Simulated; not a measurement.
# O8Mn2Ge2, PBE: a self-consistent calculation at fixed positions

Program: an electronic-structure code (development build), plane waves with its own PAW datasets. The cell is a known structure type with other elements put in, then strained and with its atoms displaced. It was generated, and needn't be a real material.

## Input

Lengths are in Å, energies in eV and positions fractional. Keys for the starting density, mixing and convergence are left out.

```yaml
crystal:
  lattice:
    - [3.64496, -0.00793, 0.000152]
    - [1.837884, -7.074114, 0.001329]
    - [-0.000219, 0.00093, -5.23544]
  atoms:
    - { symbol: O, position: [0.206971, 0.623872, 0.519138] }
    - { symbol: O, position: [0.804319, 0.379619, 0.013178] }
    - { symbol: O, position: [0.819836, 0.369674, 0.486362] }
    - { symbol: O, position: [0.181467, 0.624174, 0.981235] }
    - { symbol: Mn, position: [0.092663, 0.826131, 0.756906] }
    - { symbol: Mn, position: [0.924695, 0.166654, 0.244276] }
    - { symbol: Ge, position: [0.294898, 0.373517, 0.758861] }
    - { symbol: Ge, position: [0.678015, 0.623089, 0.249939] }
    - { symbol: O, position: [0.592293, 0.81503, 0.745157] }
    - { symbol: O, position: [0.411944, 0.177724, 0.253957] }
    - { symbol: O, position: [0.000893, 0.001667, 0.004252] }
    - { symbol: O, position: [0.986195, 0.997802, 0.49185] }
kpoints:
  mp_grid: { grid: [5, 3, 4], shift: [0.5, 0.5, 0.0] }
magnetization:
  spin_polarized: false
scf:
  occupations: { method: fermi_dirac }
  lower_state_search: "off"
hamiltonian:
  pseudopotentials: { kind: paw }
  xc: pbe
basis:
  ecutwfc: 420
```

## Result

- Free energy: -20919.5758 eV per cell, -1743.2980 eV per atom (its zero depends on the PAW datasets)
- Energy extrapolated to zero smearing: -20919.4589 eV per cell
- Valence electrons: 106
- k-points at the start of the run: 31
- Spin: not polarised

Electrons near each atom are the smooth valence density's integral over a sphere (radii in Å: O 0.95, Mn 1.40, Ge 1.40). The spheres may overlap, only waves up to 11 Å⁻¹ are summed, and the values aren't ionic charges.

| Atom | Electrons |
|---|---|
| O 1 | 5.59 |
| O 2 | 5.61 |
| O 3 | 5.58 |
| O 4 | 5.62 |
| Mn 5 | 16.52 |
| Mn 6 | 16.78 |
| Ge 7 | 12.63 |
| Ge 8 | 12.61 |
| O 9 | 5.62 |
| O 10 | 5.62 |
| O 11 | 5.68 |
| O 12 | 5.62 |

Long-wave Fourier components of the smooth valence density, as its integral over the cell times exp(-iG·r), in electrons:

| h k l | d, Å | Re | Im |
|---|---|---|---|
| 0 1 0 | 7.070 | -4.80 | 0.18 |
| 0 0 1 | 5.235 | 1.35 | -0.07 |
| 0 1 -1 | 4.208 | 15.9 | 0.91 |
| 0 1 1 | 4.207 | -16.5 | -1.44 |
| 0 2 0 | 3.535 | -8.51 | -0.81 |
| 1 1 0 | 3.533 | 19.9 | -1.23 |
| 1 0 0 | 3.526 | 20.2 | -1.29 |
| 0 2 -1 | 2.930 | 40.7 | 2.12 |
| 0 2 1 | 2.929 | -40.2 | -1.44 |
| 1 1 -1 | 2.929 | 24.5 | 1.73 |
| 1 1 1 | 2.929 | -24.1 | -1.08 |
| 1 0 1 | 2.925 | 25.5 | 0.14 |
| 1 0 -1 | 2.925 | -23.5 | -1.30 |
| 1 2 0 | 2.889 | 10.2 | 2.45 |

This state isn't known to be the ground state.
